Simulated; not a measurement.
# Zn2Co2, r2SCAN: a self-consistent calculation at fixed positions

Program: an electronic-structure code (development build), plane waves with its own PAW datasets. The cell is a known structure type with other elements put in, at an estimated volume. It was generated, and needn't be a real material.

## Input

Lengths are in Å, energies in eV and positions fractional. Keys for the starting density, mixing and convergence are left out.

```yaml
crystal:
  lattice:
    - [3.01335, 3.01335, 0.0]
    - [3.01335, -3.01335, 0.0]
    - [0.0, 0.0, 3.01335]
  atoms:
    - { symbol: Zn, position: [0.0, 0.5, 0.5] }
    - { symbol: Zn, position: [0.5, 0.0, 0.5] }
    - { symbol: Co, position: [0.0, 0.0, 0.0], spin: -3.0 }
    - { symbol: Co, position: [0.5, 0.5, 0.0], spin: 3.0 }
kpoints:
  mp_grid: { grid: [4, 4, 6], shift: [0.0, 0.0, 0.5] }
magnetization:
  spin_polarized: true
scf:
  occupations: { method: fermi_dirac, width: 0.0127 }
hamiltonian:
  pseudopotentials: { kind: paw }
  xc: r2scan
basis:
  ecutwfc: 500
```

## Result

- Free energy: -16913.7815 eV per cell, -4228.4454 eV per atom (its zero depends on the PAW datasets)
- Energy extrapolated to zero smearing: -16913.7813 eV per cell
- Valence electrons: 58
- k-points at the start of the run: 48 (the crystal's symmetry wasn't imposed)
- Spin: collinear
- Total spin moment of the cell: about 0.0 μB

Electrons near each atom are the smooth valence density's integral over a sphere (radii in Å: Zn 1.40, Co 1.39). The spheres may overlap, only waves up to 11 Å⁻¹ are summed, and the values aren't ionic charges. The spin moments are the program's own, from other spheres that don't overlap.

| Atom | Electrons | Spin moment, μB |
|---|---|---|
| Zn 1 | 11.54 | 0.00 |
| Zn 2 | 11.54 | 0.00 |
| Co 3 | 16.48 | -1.82 |
| Co 4 | 16.48 | 1.82 |

Long-wave Fourier components of the smooth valence density, as the integral over the cell of the density times exp(-iG·r), in electrons:

| h k l | d, Å | Re | Im |
|---|---|---|---|
| 0 0 1 | 3.013 | 8.20 | 0.00 |
| 1 1 0 | 3.013 | 8.23 | 0.00 |
| 1 -1 0 | 3.013 | 8.25 | 0.00 |
| 0 2 0 | 2.131 | 33.6 | 0.00 |
| 1 1 1 | 2.131 | 33.5 | 0.00 |
| 1 1 -1 | 2.131 | 33.5 | 0.00 |
| 1 -1 1 | 2.131 | 33.5 | 0.00 |
| 1 -1 -1 | 2.131 | 33.5 | 0.00 |
| 2 0 0 | 2.131 | 33.6 | 0.00 |
| 0 2 1 | 1.740 | 5.63 | 0.00 |
| 0 2 -1 | 1.740 | 5.65 | 0.00 |
| 2 0 1 | 1.740 | 5.64 | 0.00 |
| 2 0 -1 | 1.740 | 5.65 | 0.00 |
| 0 0 2 | 1.507 | 24.0 | 0.00 |

This state isn't known to be the ground state.
